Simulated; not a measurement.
# Bi2Fe2O6, a composed functional: a self-consistent calculation at fixed positions

Program: an electronic-structure code (development build), plane waves with its own PAW datasets. The cell matches entry 2102917 of the Crystallography Open Database, at 1.010 times its volume per atom.

## Input

Lengths are in Å, energies in eV and positions fractional. Keys for the starting density, mixing and convergence are left out.

```yaml
crystal:
  lattice:
    - [2.81450303, 1.62495398, 4.67157467]
    - [-2.81450303, 1.62495398, 4.67157467]
    - [0.0, -3.24989793, 4.67157467]
  atoms:
    - { symbol: Bi, position: [0.0, 0.0, 0.0] }
    - { symbol: Bi, position: [0.5, 0.5, 0.5] }
    - { symbol: Fe, position: [0.22236, 0.22236, 0.22236] }
    - { symbol: Fe, position: [0.72236, 0.72236, 0.72236] }
    - { symbol: O, position: [0.40324, 0.52224, 0.93754] }
    - { symbol: O, position: [0.93754, 0.40324, 0.52224] }
    - { symbol: O, position: [0.52224, 0.93754, 0.40324] }
    - { symbol: O, position: [0.43754, 0.02224, 0.90324] }
    - { symbol: O, position: [0.02224, 0.90324, 0.43754] }
    - { symbol: O, position: [0.90324, 0.43754, 0.02224] }
kpoints:
  mp_grid: { grid: [4, 4, 4], shift: [0.5, 0.5, 0.5] }
magnetization:
  spin_polarized: false
scf:
  occupations: { method: cold, width: 0.0107 }
  lower_state_search: "off"
hamiltonian:
  pseudopotentials: { kind: paw }
  xc: { exchange: { rpbe: 0.86, slater: 0.14 }, correlation: pbe }
basis:
  ecutwfc: 420
```

## Result

- Free energy: -37041.5340 eV per cell, -3704.1534 eV per atom (its zero depends on the PAW datasets)
- Energy extrapolated to zero smearing: -37041.5341 eV per cell
- Valence electrons: 98
- k-points at the start of the run: 10
- Spin: not polarised

Electrons near each atom are the smooth valence density's integral over a sphere (radii in Å: Bi 1.40, Fe 1.40, O 0.95). The spheres may overlap, only waves up to 11 Å⁻¹ are summed, and the values aren't ionic charges.

| Atom | Electrons |
|---|---|
| Bi 1 | 12.58 |
| Bi 2 | 12.58 |
| Fe 3 | 16.00 |
| Fe 4 | 16.00 |
| O 5 | 5.60 |
| O 6 | 5.60 |
| O 7 | 5.60 |
| O 8 | 5.60 |
| O 9 | 5.60 |
| O 10 | 5.60 |

Long-wave Fourier components of the smooth valence density, as its integral over the cell times exp(-iG·r), in electrons:

| h k l | d, Å | Re | Im |
|---|---|---|---|
| 1 1 0 | 4.002 | -10.6 | -15.3 |
| 0 1 1 | 4.002 | -10.6 | -15.3 |
| 1 0 1 | 4.002 | -10.6 | -15.3 |
| 1 2 1 | 2.845 | 27.0 | 8.05 |
| 2 1 1 | 2.845 | 27.0 | 8.05 |
| 1 1 2 | 2.845 | 27.0 | 8.05 |
| 0 1 -1 | 2.814 | 27.0 | 0.00 |
| 1 0 -1 | 2.814 | 27.0 | 0.00 |
| 1 -1 0 | 2.814 | 27.0 | 0.00 |
| 1 2 0 | 2.411 | -8.00 | 6.81 |
| 2 1 0 | 2.411 | 8.00 | -6.81 |
| 0 2 1 | 2.411 | 8.00 | -6.81 |
| 2 0 1 | 2.411 | -8.00 | 6.81 |
| 0 1 2 | 2.411 | -8.00 | 6.81 |

This state isn't known to be the ground state.
